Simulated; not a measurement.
# BaTiS3, a composed functional: a self-consistent calculation at fixed positions

Program: an electronic-structure code (development build), plane waves with its own PAW datasets. The cell is a known structure type with other elements put in, at an estimated volume. It was generated, and needn't be a real material.

## Input

Lengths are in Å, energies in eV and positions fractional. Keys for the starting density, mixing and convergence are left out.

```yaml
crystal:
  lattice:
    - [4.6194026, 0.0, 0.0]
    - [0.01241971, 4.61939055, 0.0]
    - [0.01241971, 0.01238558, 4.61936747]
  atoms:
    - { symbol: Ba, position: [0.0, 0.0, 0.0] }
    - { symbol: Ti, position: [0.4864, 0.4864, 0.4864] }
    - { symbol: S, position: [0.5093, 0.5093, 0.0181] }
    - { symbol: S, position: [0.0181, 0.5093, 0.5093] }
    - { symbol: S, position: [0.5093, 0.0181, 0.5093] }
kpoints:
  mp_grid: { grid: [4, 4, 4], shift: [0.0, 0.0, 0.0] }
magnetization:
  spin_polarized: false
scf:
  occupations: { method: fermi_dirac, width: 0.0339 }
  lower_state_search: "off"
hamiltonian:
  pseudopotentials: { kind: paw }
  xc:
    exchange: { pbe: { weight: 1.0, kappa: 1.006, mu: 0.1628 } }
    correlation: lda
basis:
  ecutwfc: 420
```

## Result

- Free energy: -11197.4468 eV per cell, -2239.4894 eV per atom (its zero depends on the PAW datasets)
- Energy extrapolated to zero smearing: -11197.4466 eV per cell
- Valence electrons: 40
- k-points at the start of the run: 13
- Spin: not polarised

Electrons near each atom are the smooth valence density's integral over a sphere (radii in Å: Ba 1.40, Ti 1.40, S 1.32). The spheres may overlap, only waves up to 11 Å⁻¹ are summed, and the values aren't ionic charges.

| Atom | Electrons |
|---|---|
| Ba 1 | 7.40 |
| Ti 2 | 11.64 |
| S 3 | 5.60 |
| S 4 | 5.60 |
| S 5 | 5.60 |

Long-wave Fourier components of the smooth valence density, as the integral over the cell of the density times exp(-iG·r), in electrons:

| h k l | d, Å | Re | Im |
|---|---|---|---|
| 1 0 0 | 4.619 | -7.67 | -0.82 |
| 0 0 1 | 4.619 | -7.67 | -0.82 |
| 0 1 0 | 4.619 | -7.67 | -0.82 |
| 1 0 1 | 3.271 | 8.56 | 2.11 |
| 1 1 0 | 3.271 | 8.56 | 2.11 |
| 0 1 1 | 3.271 | 8.56 | 2.11 |
| 1 0 -1 | 3.262 | 8.59 | 0.00 |
| 1 -1 0 | 3.262 | 8.59 | 0.00 |
| 0 1 -1 | 3.262 | 8.59 | 0.00 |
| 1 1 1 | 2.674 | 2.68 | -3.31 |
| 1 1 -1 | 2.665 | 2.59 | -1.11 |
| 1 -1 1 | 2.665 | 2.59 | -1.11 |
| 1 -1 -1 | 2.665 | 2.59 | 1.11 |
| 2 0 0 | 2.310 | 11.7 | 0.26 |

This state isn't known to be the ground state.
